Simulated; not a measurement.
# Ag2O2Ni, HSE06: a self-consistent calculation at fixed positions

Program: an electronic-structure code (development build), plane waves with its own PAW datasets. The cell matches entry 1528977 of the Crystallography Open Database, at 0.972 times its volume per atom.

## Input

Lengths are in Å, energies in eV and positions fractional. Keys for the starting density, mixing and convergence are left out.

```yaml
crystal:
  lattice:
    - [2.887288, 0.0, 0.0]
    - [-1.443644, 2.500468, 0.0]
    - [-1.443644, 0.833489, 7.954599]
  atoms:
    - { symbol: Ag, position: [0.2137, 0.7863, 0.6411] }
    - { symbol: Ag, position: [0.7863, 0.2137, 0.3589] }
    - { symbol: O, position: [0.3762, 0.6238, 0.1286] }
    - { symbol: O, position: [0.6238, 0.3762, 0.8714] }
    - { symbol: Ni, position: [0.0, 0.0, 0.0], spin: 2.0 }
kpoints:
  mp_grid: { grid: [7, 7, 3], shift: [0, 0, 0] }
magnetization:
  spin_polarized: true
scf:
  occupations: { method: fermi_dirac }
hamiltonian:
  pseudopotentials: { kind: paw }
  xc: hse06
basis:
  ecutwfc: 420
```

## Result

- Free energy: -22157.0875 eV per cell, -4431.4175 eV per atom (its zero depends on the PAW datasets)
- Energy extrapolated to zero smearing: -22157.0730 eV per cell
- Valence electrons: 68
- k-points at the start of the run: 44
- Spin: collinear
- Total spin moment of the cell: about 1.2 μB

Electrons near each atom are the smooth valence density's integral over a sphere (radii in Å: Ag 1.40, O 0.95, Ni 1.38). The spheres may overlap, only waves up to 11 Å⁻¹ are summed, and the values aren't ionic charges. The spin moments are the program's own, from other spheres that don't overlap.

| Atom | Electrons | Spin moment, μB |
|---|---|---|
| Ag 1 | 18.08 | 0.01 |
| Ag 2 | 18.08 | 0.01 |
| O 3 | 5.70 | -0.05 |
| O 4 | 5.70 | -0.05 |
| Ni 5 | 18.37 | 1.19 |

Long-wave Fourier components of the smooth valence density, as its integral over the cell times exp(-iG·r), in electrons:

| h k l | d, Å | Re | Im |
|---|---|---|---|
| 0 0 1 | 7.955 | 2.60 | 0.00 |
| 0 0 2 | 3.977 | 8.68 | 0.00 |
| 0 0 3 | 2.651 | 26.7 | 0.00 |
| 0 1 0 | 2.487 | 11.6 | 0.00 |
| 1 0 0 | 2.487 | 11.6 | 0.00 |
| 1 -1 -1 | 2.487 | 11.6 | 0.00 |
| 0 1 1 | 2.447 | -6.93 | 0.00 |
| 1 0 -1 | 2.447 | -6.93 | 0.00 |
| 1 -1 0 | 2.447 | -6.95 | 0.00 |
| 0 1 -1 | 2.306 | 16.7 | 0.00 |
| 1 0 1 | 2.306 | 16.7 | 0.00 |
| 1 -1 -2 | 2.306 | 16.7 | 0.00 |
| 0 1 2 | 2.215 | 33.8 | 0.00 |
| 1 0 -2 | 2.215 | 33.8 | 0.00 |

This state isn't known to be the ground state.
